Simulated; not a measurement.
# Sn4Cu2Zn4, r2SCAN: a self-consistent calculation at fixed positions

Program: an electronic-structure code (development build), plane waves with its own PAW datasets. The cell is a known structure type with other elements put in, at an estimated volume. It was generated, and needn't be a real material.

## Input

Lengths are in Å, energies in eV and positions fractional. Keys for the starting density, mixing and convergence are left out.

```yaml
crystal:
  lattice:
    - [5.407693, 0.0, 0.0]
    - [0.0, 4.312684, 0.0]
    - [0.0, 0.0, 7.361979]
  atoms:
    - { symbol: Sn, position: [0.25, 0.5, 0.803] }
    - { symbol: Sn, position: [0.75, 0.5, 0.197] }
    - { symbol: Cu, position: [0.0, 0.0, 0.0] }
    - { symbol: Cu, position: [0.5, 0.0, 0.0] }
    - { symbol: Zn, position: [0.25, 0.5, 0.154] }
    - { symbol: Zn, position: [0.75, 0.5, 0.846] }
    - { symbol: Zn, position: [0.0, 0.5, 0.5] }
    - { symbol: Zn, position: [0.5, 0.5, 0.5] }
    - { symbol: Sn, position: [0.25, 0.0, 0.374] }
    - { symbol: Sn, position: [0.75, 0.0, 0.626] }
kpoints:
  mp_grid: { grid: [4, 4, 3], shift: [0.5, 0.5, 0.0] }
magnetization:
  spin_polarized: false
scf:
  occupations: { method: fermi_dirac }
  lower_state_search: "off"
hamiltonian:
  pseudopotentials: { kind: paw }
  xc: r2scan
basis:
  ecutwfc: 500
```

## Result

- Free energy: -50716.2688 eV per cell, -5071.6269 eV per atom (its zero depends on the PAW datasets)
- Energy extrapolated to zero smearing: -50716.2060 eV per cell
- Valence electrons: 142
- k-points at the start of the run: 8
- Spin: not polarised

Electrons near each atom are the smooth valence density's integral over a sphere (radii in Å: Sn 1.40, Cu 1.40, Zn 1.40). The spheres may overlap, only waves up to 11 Å⁻¹ are summed, and the values aren't ionic charges.

| Atom | Electrons |
|---|---|
| Sn 1 | 12.43 |
| Sn 2 | 12.43 |
| Cu 3 | 18.39 |
| Cu 4 | 18.39 |
| Zn 5 | 11.47 |
| Zn 6 | 11.47 |
| Zn 7 | 11.59 |
| Zn 8 | 11.59 |
| Sn 9 | 12.41 |
| Sn 10 | 12.41 |

Long-wave Fourier components of the smooth valence density, as its integral over the cell times exp(-iG·r), in electrons:

| h k l | d, Å | Re | Im |
|---|---|---|---|
| 0 0 1 | 7.362 | 17.1 | 0.00 |
| 1 0 1 | 4.358 | -11.4 | 0.00 |
| 1 0 -1 | 4.358 | 11.4 | 0.00 |
| 0 1 0 | 4.313 | -6.55 | 0.00 |
| 0 1 1 | 3.721 | 20.1 | 0.00 |
| 0 1 -1 | 3.721 | 20.1 | 0.00 |
| 0 0 2 | 3.681 | 28.4 | 0.00 |
| 1 1 1 | 3.066 | -13.5 | 0.00 |
| 1 1 -1 | 3.066 | 13.5 | 0.00 |
| 1 -1 1 | 3.066 | -13.5 | 0.00 |
| 1 -1 -1 | 3.066 | 13.5 | 0.00 |
| 1 0 2 | 3.043 | 10.8 | 0.00 |
| 1 0 -2 | 3.043 | -10.8 | 0.00 |
| 0 1 2 | 2.800 | 29.7 | 0.00 |

This state isn't known to be the ground state.
